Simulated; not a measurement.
# Pt4Si4Nd2, r2SCAN +U: a self-consistent calculation at fixed positions

Program: an electronic-structure code (development build), plane waves with its own PAW datasets. The cell matches entry 1538221 of the Crystallography Open Database, at 1.003 times its volume per atom.

## Input

Lengths are in Å, energies in eV and positions fractional. Keys for the starting density, mixing and convergence are left out.

```yaml
crystal:
  lattice:
    - [0.0, 0.0, 9.79162462]
    - [-4.23772808, 4.23772808, 0.0]
    - [2.11886404, 2.11886404, -4.89581231]
  atoms:
    - { symbol: Pt, position: [0.0, 0.75, 0.5], spin: 0.0 }
    - { symbol: Pt, position: [0.5, 0.25, 0.5], spin: 0.0 }
    - { symbol: Pt, position: [0.0, 0.25, 0.5], spin: 0.0 }
    - { symbol: Pt, position: [0.5, 0.75, 0.5], spin: 0.0 }
    - { symbol: Si, position: [0.375, 0.0, 0.0], spin: 0.0 }
    - { symbol: Si, position: [0.875, 0.5, 0.0], spin: 0.0 }
    - { symbol: Si, position: [0.125, 0.5, 0.0], spin: 0.0 }
    - { symbol: Si, position: [0.625, 0.0, 0.0], spin: 0.0 }
    - { symbol: Nd, position: [0.0, 0.0, 0.0], spin: 3.0 }
    - { symbol: Nd, position: [0.5, 0.5, 0.0], spin: -3.0 }
kpoints:
  mp_grid: { grid: [4, 3, 6], shift: [0.5, 0.5, 0.0] }
magnetization:
  spin_polarized: true
scf:
  occupations: { method: fermi_dirac }
hamiltonian:
  pseudopotentials: { kind: paw }
  xc: r2scan
  hubbard:
    projectors: all-electron-ortho-atomic
    sites: [{ species: Nd, l: f, u_eff: 3.54 }]
basis:
  ecutwfc: 500
```

## Result

- Free energy: -67404.1572 eV per cell, -6740.4157 eV per atom (its zero depends on the PAW datasets)
- Energy extrapolated to zero smearing: -67404.0638 eV per cell
- Valence electrons: 116
- k-points at the start of the run: 36 (the crystal's symmetry wasn't imposed)
- Spin: collinear
- Total spin moment of the cell: about 0.0 μB

Electrons near each atom are the smooth valence density's integral over a sphere (radii in Å: Pt 1.40, Si 1.40, Nd 1.40). The spheres may overlap, only waves up to 11 Å⁻¹ are summed, and the values aren't ionic charges. The spin moments are the program's own, from other spheres that don't overlap.

| Atom | Electrons | Spin moment, μB |
|---|---|---|
| Pt 1 | 17.29 | 0.00 |
| Pt 2 | 17.29 | 0.00 |
| Pt 3 | 17.29 | 0.00 |
| Pt 4 | 17.29 | 0.00 |
| Si 5 | 3.80 | 0.00 |
| Si 6 | 3.80 | 0.00 |
| Si 7 | 3.80 | 0.00 |
| Si 8 | 3.80 | 0.00 |
| Nd 9 | 11.45 | 3.08 |
| Nd 10 | 11.45 | -3.08 |

Long-wave Fourier components of the smooth valence density, as the integral over the cell of the density times exp(-iG·r), in electrons:

| h k l | d, Å | Re | Im |
|---|---|---|---|
| 2 0 -1 | 4.896 | -38.7 | 0.00 |
| 1 1 0 | 3.889 | 11.7 | 0.00 |
| 1 1 -1 | 3.889 | 11.7 | 0.00 |
| 1 -1 0 | 3.889 | 11.7 | 0.00 |
| 1 -1 -1 | 3.889 | 11.7 | 0.00 |
| 0 0 1 | 2.997 | -26.5 | 0.00 |
| 0 2 0 | 2.997 | -26.5 | 0.00 |
| 3 1 -2 | 2.586 | 12.1 | 0.00 |
| 3 1 -1 | 2.586 | 12.2 | 0.00 |
| 3 -1 -2 | 2.586 | 12.1 | 0.00 |
| 3 -1 -1 | 2.586 | 12.2 | 0.00 |
| 2 0 0 | 2.556 | 46.9 | 0.00 |
| 2 0 -2 | 2.556 | 47.0 | 0.00 |
| 2 2 -1 | 2.556 | 46.9 | 0.00 |

This state isn't known to be the ground state. An open f shell has many self-consistent states, and a run often ends in a higher one.
